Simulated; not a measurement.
# AlP3I4, a composed functional: a self-consistent calculation at fixed positions

Program: an electronic-structure code (development build), plane waves with its own PAW datasets. The cell is a known structure type with other elements put in, at an estimated volume. It was generated, and needn't be a real material.

## Input

Lengths are in Å, energies in eV and positions fractional. Keys for the starting density, mixing and convergence are left out.

```yaml
crystal:
  lattice:
    - [4.684538, 0.0, 0.0]
    - [0.0, 4.684538, 0.0]
    - [0.0, 0.0, 11.848201]
  atoms:
    - { symbol: Al, position: [0.0, 0.0, 0.5] }
    - { symbol: P, position: [0.5, 0.5, 0.27771] }
    - { symbol: P, position: [0.5, 0.5, 0.72229] }
    - { symbol: P, position: [0.0, 0.0, 0.0] }
    - { symbol: I, position: [0.0, 0.5, 0.15339] }
    - { symbol: I, position: [0.5, 0.0, 0.15339] }
    - { symbol: I, position: [0.0, 0.5, 0.84661] }
    - { symbol: I, position: [0.5, 0.0, 0.84661] }
kpoints:
  mp_grid: { grid: [4, 4, 2], shift: [0.5, 0.5, 0.0] }
magnetization:
  spin_polarized: false
scf:
  occupations: { method: fermi_dirac }
  lower_state_search: "off"
hamiltonian:
  pseudopotentials: { kind: paw }
  xc: { exchange: rpw86, correlation: lyp }
basis:
  ecutwfc: 420
```

## Result

- Free energy: -33092.7880 eV per cell, -4136.5985 eV per atom (its zero depends on the PAW datasets)
- Energy extrapolated to zero smearing: -33092.6837 eV per cell
- Valence electrons: 86
- k-points at the start of the run: 6
- Spin: not polarised

Electrons near each atom are the smooth valence density's integral over a sphere (radii in Å: Al 1.40, P 1.39, I 1.40). The spheres may overlap, only waves up to 11 Å⁻¹ are summed, and the values aren't ionic charges.

| Atom | Electrons |
|---|---|
| Al 1 | 1.50 |
| P 2 | 4.16 |
| P 3 | 4.16 |
| P 4 | 4.13 |
| I 5 | 15.12 |
| I 6 | 15.12 |
| I 7 | 15.12 |
| I 8 | 15.12 |

Long-wave Fourier components of the smooth valence density, as its integral over the cell times exp(-iG·r), in electrons:

| h k l | d, Å | Re | Im |
|---|---|---|---|
| 0 0 1 | 11.848 | 37.6 | 0.00 |
| 0 0 2 | 5.924 | -21.8 | 0.00 |
| 0 1 0 | 4.684 | -1.93 | 0.00 |
| 1 0 0 | 4.684 | -1.93 | 0.00 |
| 0 1 1 | 4.356 | 2.96 | 0.00 |
| 0 1 -1 | 4.356 | 2.96 | 0.00 |
| 1 0 1 | 4.356 | 2.96 | 0.00 |
| 1 0 -1 | 4.356 | 2.96 | 0.00 |
| 0 0 3 | 3.949 | -43.2 | 0.00 |
| 0 1 2 | 3.675 | 7.94 | 0.00 |
| 0 1 -2 | 3.675 | 7.94 | 0.00 |
| 1 0 2 | 3.675 | 7.94 | 0.00 |
| 1 0 -2 | 3.675 | 7.94 | 0.00 |
| 1 1 0 | 3.312 | -36.7 | 0.00 |

This state isn't known to be the ground state.
